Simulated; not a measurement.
# O2Si2La2, PBE: a self-consistent calculation at fixed positions

Program: an electronic-structure code (development build), plane waves with its own PAW datasets. The cell is a known structure type with other elements put in, then strained and with its atoms displaced. It was generated, and needn't be a real material.

## Input

Lengths are in Å, energies in eV and positions fractional. Keys for the starting density, mixing and convergence are left out.

```yaml
crystal:
  lattice:
    - [2.036563, 3.307543, 0.008164]
    - [-2.089219, 3.337944, -0.141132]
    - [0.299007, -0.153752, 8.357961]
  atoms:
    - { symbol: O, position: [0.323608, 0.345881, 0.247387] }
    - { symbol: O, position: [0.687494, 0.657496, 0.751306] }
    - { symbol: Si, position: [0.332024, 0.349115, 0.75659] }
    - { symbol: Si, position: [0.658014, 0.675956, 0.248271] }
    - { symbol: La, position: [0.994024, 0.015226, 0.01193] }
    - { symbol: La, position: [0.984961, 0.999959, 0.494721] }
kpoints:
  mp_grid: { grid: [5, 5, 2], shift: [0.5, 0.5, 0.0] }
magnetization:
  spin_polarized: false
scf:
  occupations: { method: methfessel_paxton, width: 0.2762 }
  lower_state_search: "off"
hamiltonian:
  pseudopotentials: { kind: paw }
  xc: pbe
basis:
  ecutwfc: 420
```

## Result

- Free energy: -14906.8679 eV per cell, -2484.4780 eV per atom (its zero depends on the PAW datasets)
- Energy extrapolated to zero smearing: -14906.8691 eV per cell
- Valence electrons: 42
- k-points at the start of the run: 26
- Spin: not polarised

Electrons near each atom are the smooth valence density's integral over a sphere (radii in Å: O 0.95, Si 1.40, La 1.40). The spheres may overlap, only waves up to 11 Å⁻¹ are summed, and the values aren't ionic charges.

| Atom | Electrons |
|---|---|
| O 1 | 5.48 |
| O 2 | 5.47 |
| Si 3 | 3.16 |
| Si 4 | 3.27 |
| La 5 | 8.25 |
| La 6 | 8.23 |

Long-wave Fourier components of the smooth valence density, as its integral over the cell times exp(-iG·r), in electrons:

| h k l | d, Å | Re | Im |
|---|---|---|---|
| 0 0 1 | 8.337 | 0.30 | -1.04 |
| 0 0 2 | 4.169 | -1.89 | -0.49 |
| 0 1 0 | 3.521 | 3.09 | -0.26 |
| 1 0 0 | 3.479 | 4.30 | 0.78 |
| 0 1 -1 | 3.342 | 5.17 | 0.11 |
| 1 1 0 | 3.321 | 2.99 | 0.44 |
| 1 0 1 | 3.258 | -6.10 | -0.48 |
| 1 0 -1 | 3.165 | 6.05 | -0.18 |
| 0 1 1 | 3.153 | -5.62 | -1.04 |
| 1 1 -1 | 3.126 | -5.59 | 0.14 |
| 1 1 1 | 3.046 | 5.51 | -1.27 |
| 0 1 -2 | 2.804 | 12.7 | -0.20 |
| 0 0 3 | 2.779 | -0.47 | -1.09 |
| 1 0 2 | 2.726 | 10.7 | 0.05 |

This state isn't known to be the ground state.
